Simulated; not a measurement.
# In4W4Au4, r2SCAN with spin-orbit coupling: a self-consistent calculation at fixed positions

Program: an electronic-structure code (development build), plane waves with its own PAW datasets. The cell is a known structure type with other elements put in, at an estimated volume. It was generated, and needn't be a real material.

## Input

Lengths are in Å, energies in eV and positions fractional. Keys for the starting density, mixing and convergence are left out.

```yaml
crystal:
  lattice:
    - [6.996525, 0.0, 0.0]
    - [0.0, 4.354109, 0.0]
    - [0.0, 0.0, 7.95568]
  atoms:
    - { symbol: In, position: [0.1618, 0.25, 0.06539] }
    - { symbol: In, position: [0.3382, 0.75, 0.56539] }
    - { symbol: In, position: [0.6618, 0.25, 0.43461] }
    - { symbol: In, position: [0.8382, 0.75, 0.93461] }
    - { symbol: W, position: [0.0209, 0.25, 0.6858] }
    - { symbol: W, position: [0.4791, 0.75, 0.1858] }
    - { symbol: W, position: [0.5209, 0.25, 0.8142] }
    - { symbol: W, position: [0.9791, 0.75, 0.3142] }
    - { symbol: Au, position: [0.27457, 0.25, 0.38338] }
    - { symbol: Au, position: [0.22543, 0.75, 0.88338] }
    - { symbol: Au, position: [0.77457, 0.25, 0.11662] }
    - { symbol: Au, position: [0.72543, 0.75, 0.61662] }
kpoints:
  mp_grid: { grid: [3, 4, 3], shift: [0.0, 0.5, 0.0] }
magnetization:
  noncollinear: true
  spin_orbit: true
scf:
  occupations: { method: gaussian, width: 0.0856 }
hamiltonian:
  pseudopotentials: { kind: paw_fr }
  xc: r2scan
basis:
  ecutwfc: 500
```

## Result

- Free energy: -116444.3753 eV per cell, -9703.6979 eV per atom (its zero depends on the PAW datasets)
- Energy extrapolated to zero smearing: -116444.3629 eV per cell
- Valence electrons: 184
- k-points at the start of the run: 8
- Spin: spinor wavefunctions, with every site's spin moment under 0.01 μB

Electrons near each atom are the smooth valence density's integral over a sphere (radii in Å: In 1.40, W 1.40, Au 1.40). The spheres may overlap, only waves up to 11 Å⁻¹ are summed, and the values aren't ionic charges.

| Atom | Electrons |
|---|---|
| In 1 | 11.63 |
| In 2 | 11.63 |
| In 3 | 11.63 |
| In 4 | 11.63 |
| W 5 | 11.89 |
| W 6 | 11.89 |
| W 7 | 11.89 |
| W 8 | 11.89 |
| Au 9 | 18.06 |
| Au 10 | 18.06 |
| Au 11 | 18.06 |
| Au 12 | 18.06 |

Long-wave Fourier components of the smooth valence density, as its integral over the cell times exp(-iG·r), in electrons:

| h k l | d, Å | Re | Im |
|---|---|---|---|
| 1 0 1 | 5.254 | 10.5 | 0.00 |
| 1 0 -1 | 5.254 | 10.5 | 0.00 |
| 0 0 2 | 3.978 | 5.19 | 0.00 |
| 0 1 1 | 3.820 | -18.1 | 0.00 |
| 0 1 -1 | 3.820 | 18.1 | 0.00 |
| 2 0 0 | 3.498 | -32.9 | 0.00 |
| 1 0 2 | 3.458 | 27.2 | 0.00 |
| 1 0 -2 | 3.458 | -27.2 | 0.00 |
| 1 1 1 | 3.353 | 13.6 | 0.00 |
| 1 1 -1 | 3.353 | 13.6 | 0.00 |
| 1 -1 1 | 3.353 | -13.6 | 0.00 |
| 1 -1 -1 | 3.353 | -13.6 | 0.00 |
| 2 0 1 | 3.202 | 6.09 | 0.00 |
| 2 0 -1 | 3.202 | -6.09 | 0.00 |

A later search on this cell and these settings reached a lower state, so the state above isn't the ground state.
